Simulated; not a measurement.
# B2Rb6P4, PBE: a self-consistent calculation at fixed positions

Program: an electronic-structure code (development build), plane waves with its own PAW datasets. The cell is disordered. It was generated, and needn't be a real material.

## Input

Lengths are in Å, energies in eV and positions fractional. Keys for the starting density, mixing and convergence are left out.

```yaml
crystal:
  lattice:
    - [7.871116, -1.282661, -1.449442]
    - [-1.119776, 6.89401, -0.676704]
    - [1.446916, 0.239486, 7.390779]
  atoms:
    - { symbol: B, position: [0.445845, 0.048257, 0.623958] }
    - { symbol: B, position: [0.090164, 0.760063, 0.337005] }
    - { symbol: Rb, position: [0.354347, 0.584245, 0.159628] }
    - { symbol: Rb, position: [0.840675, 0.573106, 0.010483] }
    - { symbol: P, position: [0.484017, 0.841801, 0.835804] }
    - { symbol: P, position: [0.925238, 0.064473, 0.803235] }
    - { symbol: P, position: [0.3162, 0.285887, 0.7428] }
    - { symbol: P, position: [0.92635, 0.937594, 0.486528] }
    - { symbol: Rb, position: [0.625055, 0.561592, 0.559415] }
    - { symbol: Rb, position: [0.037252, 0.404736, 0.538047] }
    - { symbol: Rb, position: [0.734736, 0.0578, 0.172402] }
    - { symbol: Rb, position: [0.229487, 0.033695, 0.059452] }
kpoints:
  mp_grid: { grid: [3, 3, 3], shift: [0.5, 0.5, 0.5] }
magnetization:
  spin_polarized: false
scf:
  occupations: { method: fermi_dirac }
  lower_state_search: "off"
hamiltonian:
  pseudopotentials: { kind: paw }
  xc: pbe
basis:
  ecutwfc: 420
```

## Result

- Free energy: -22931.1723 eV per cell, -1910.9310 eV per atom (its zero depends on the PAW datasets)
- Energy extrapolated to zero smearing: -22931.0715 eV per cell
- Valence electrons: 80
- k-points at the start of the run: 14
- Spin: not polarised

Electrons near each atom are the smooth valence density's integral over a sphere (radii in Å: B 1.15, Rb 1.40, P 1.39). The spheres may overlap, only waves up to 11 Å⁻¹ are summed, and the values aren't ionic charges.

| Atom | Electrons |
|---|---|
| B 1 | 2.11 |
| B 2 | 2.20 |
| Rb 3 | 7.48 |
| Rb 4 | 7.46 |
| P 5 | 4.19 |
| P 6 | 4.13 |
| P 7 | 4.16 |
| P 8 | 4.28 |
| Rb 9 | 7.50 |
| Rb 10 | 7.51 |
| Rb 11 | 7.50 |
| Rb 12 | 7.52 |

Long-wave Fourier components of the smooth valence density, as its integral over the cell times exp(-iG·r), in electrons:

| h k l | d, Å | Re | Im |
|---|---|---|---|
| 1 0 0 | 7.747 | 3.14 | 1.03 |
| 0 0 1 | 7.500 | 3.66 | -0.22 |
| 0 1 0 | 6.677 | 0.21 | 2.78 |
| 1 -1 0 | 6.006 | 5.84 | 4.26 |
| 1 0 -1 | 5.450 | -3.39 | -1.10 |
| 1 0 1 | 5.329 | -3.88 | -5.26 |
| 0 1 -1 | 5.245 | 2.74 | 3.84 |
| 1 -1 1 | 4.855 | -0.65 | 1.39 |
| 0 1 1 | 4.764 | 13.0 | 1.49 |
| 1 -1 -1 | 4.537 | -5.21 | -9.10 |
| 1 1 0 | 4.452 | -1.42 | -5.26 |
| 1 1 -1 | 3.965 | -7.81 | 6.65 |
| 2 -1 0 | 3.882 | -3.42 | -2.32 |
| 2 0 0 | 3.874 | -3.09 | 6.46 |

This state isn't known to be the ground state.
